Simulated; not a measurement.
# B2Co3Hf, a composed functional: a self-consistent calculation at fixed positions

Program: an electronic-structure code (development build), plane waves with its own PAW datasets. The cell is strained, with displaced atoms. It was generated, and needn't be a real material.

## Input

Lengths are in Å, energies in eV and positions fractional. Keys for the starting density, mixing and convergence are left out.

```yaml
crystal:
  lattice:
    - [2.421596, 4.210528, 0.014405]
    - [-2.553946, 4.286941, 0.03825]
    - [-0.014957, 0.019069, 2.922607]
  atoms:
    - { symbol: B, position: [0.357058, 0.355005, 0.026122] }
    - { symbol: B, position: [0.649541, 0.648722, 0.98538] }
    - { symbol: Co, position: [0.49401, 0.485327, 0.487822] }
    - { symbol: Co, position: [0.47757, 0.024978, 0.496161] }
    - { symbol: Co, position: [0.99591, 0.487521, 0.511289] }
    - { symbol: Hf, position: [0.022947, 0.004272, 0.019] }
kpoints:
  mp_grid: { grid: [4, 4, 6], shift: [0.0, 0.5, 0.0] }
magnetization:
  spin_polarized: false
scf:
  occupations: { method: methfessel_paxton, width: 0.1344 }
  lower_state_search: "off"
hamiltonian:
  pseudopotentials: { kind: paw }
  xc: { exchange: { pbe: 0.89, rpw86: 0.11 }, correlation: vwn5 }
basis:
  ecutwfc: 420
```

## Result

- Free energy: -31610.7069 eV per cell, -5268.4511 eV per atom (its zero depends on the PAW datasets)
- Energy extrapolated to zero smearing: -31610.7074 eV per cell
- Valence electrons: 83
- k-points at the start of the run: 48
- Spin: not polarised

Electrons near each atom are the smooth valence density's integral over a sphere (radii in Å: B 1.15, Co 1.39, Hf 1.40). The spheres may overlap, only waves up to 11 Å⁻¹ are summed, and the values aren't ionic charges.

| Atom | Electrons |
|---|---|
| B 1 | 3.52 |
| B 2 | 3.15 |
| Co 3 | 18.02 |
| Co 4 | 17.43 |
| Co 5 | 17.46 |
| Hf 6 | 24.06 |

Long-wave Fourier components of the smooth valence density, as its integral over the cell times exp(-iG·r), in electrons:

| h k l | d, Å | Re | Im |
|---|---|---|---|
| 0 1 0 | 4.351 | 3.80 | -5.35 |
| 1 1 0 | 4.247 | 4.87 | -2.92 |
| 1 0 0 | 4.235 | 3.76 | -5.18 |
| 0 0 1 | 2.922 | -17.8 | -2.53 |
| 1 2 0 | 2.494 | 5.55 | -1.59 |
| 1 -1 0 | 2.487 | 6.14 | -5.18 |
| 0 1 1 | 2.443 | 24.4 | 1.37 |
| 2 1 0 | 2.429 | 4.77 | -6.69 |
| 1 1 1 | 2.422 | 25.2 | -6.03 |
| 0 1 -1 | 2.409 | 24.8 | 5.16 |
| 1 0 -1 | 2.408 | 24.8 | -0.63 |
| 1 0 1 | 2.403 | 23.6 | -0.12 |
| 1 1 -1 | 2.393 | 24.7 | 0.17 |
| 0 2 0 | 2.175 | 43.0 | -0.39 |

This state isn't known to be the ground state.
